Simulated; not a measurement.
# Pd4Se8, r2SCAN +U: a self-consistent calculation at fixed positions

Program: an electronic-structure code (development build), plane waves with its own PAW datasets. The cell is a crystal's, with a point defect. It was generated, and needn't be a real material.

## Input

Lengths are in Å, energies in eV and positions fractional. Keys for the starting density, mixing and convergence are left out.

```yaml
crystal:
  lattice:
    - [6.026266, 0.022114, -0.122815]
    - [0.022584, 5.726665, 0.052837]
    - [-0.164473, 0.069286, 7.97852]
  atoms:
    - { symbol: Pd, position: [0.00032, 0.997211, 0.998437], spin: 1.0 }
    - { symbol: Pd, position: [0.502823, 0.991094, 0.495053], spin: 1.0 }
    - { symbol: Pd, position: [0.510348, 0.502667, 0.998392], spin: 1.0 }
    - { symbol: Se, position: [0.988147, 0.503469, 0.501955] }
    - { symbol: Se, position: [0.10067, 0.112276, 0.402497] }
    - { symbol: Se, position: [0.382024, 0.884486, 0.897648] }
    - { symbol: Se, position: [0.620548, 0.388427, 0.602528] }
    - { symbol: Pd, position: [0.89623, 0.614466, 0.09317], spin: 1.0 }
    - { symbol: Se, position: [0.899695, 0.882085, 0.594185] }
    - { symbol: Se, position: [0.614559, 0.123026, 0.09472] }
    - { symbol: Se, position: [0.390468, 0.624421, 0.394663] }
    - { symbol: Se, position: [0.109436, 0.39117, 0.902819] }
kpoints:
  mp_grid: { grid: [3, 3, 3], shift: [0.0, 0.0, 0.5] }
magnetization:
  spin_polarized: true
scf:
  occupations: { method: cold, width: 0.0136 }
hamiltonian:
  pseudopotentials: { kind: paw }
  xc: r2scan
  hubbard:
    sites: [{ species: Pd, l: d, u_eff: 2.21 }]
    projectors: all-electron-ortho-atomic
basis:
  ecutwfc: 500
```

## Result

- Free energy: -71764.8703 eV per cell, -5980.4059 eV per atom (its zero depends on the PAW datasets)
- Energy extrapolated to zero smearing: -71764.8703 eV per cell
- Valence electrons: 200
- k-points at the start of the run: 14
- Spin: collinear, with every site's spin moment under 0.01 μB

Electrons near each atom are the smooth valence density's integral over a sphere (radii in Å: Pd 1.40, Se 1.40). The spheres may overlap, only waves up to 11 Å⁻¹ are summed, and the values aren't ionic charges.

| Atom | Electrons |
|---|---|
| Pd 1 | 17.39 |
| Pd 2 | 17.38 |
| Pd 3 | 17.43 |
| Se 4 | 15.09 |
| Se 5 | 15.01 |
| Se 6 | 14.96 |
| Se 7 | 14.95 |
| Pd 8 | 17.34 |
| Se 9 | 15.06 |
| Se 10 | 15.01 |
| Se 11 | 15.00 |
| Se 12 | 14.99 |

Long-wave Fourier components of the smooth valence density, as the integral over the cell of the density times exp(-iG·r), in electrons:

| h k l | d, Å | Re | Im |
|---|---|---|---|
| 0 0 1 | 7.973 | 4.21 | -0.58 |
| 1 0 0 | 6.022 | 2.37 | 3.44 |
| 0 1 0 | 5.726 | -0.14 | 3.93 |
| 1 0 -1 | 4.903 | 1.42 | -0.45 |
| 1 0 1 | 4.713 | 2.53 | -0.26 |
| 0 1 1 | 4.691 | -3.64 | -1.36 |
| 0 1 -1 | 4.611 | -4.99 | -0.50 |
| 1 1 0 | 4.167 | 3.04 | -2.97 |
| 1 -1 0 | 4.133 | -1.22 | -3.80 |
| 0 0 2 | 3.986 | 87.7 | 0.89 |
| 1 -1 -1 | 3.733 | 4.71 | -2.14 |
| 1 1 -1 | 3.716 | 5.11 | 2.43 |
| 1 1 1 | 3.670 | 6.67 | 2.89 |
| 1 -1 1 | 3.609 | 7.85 | -2.10 |

This state isn't known to be the ground state.
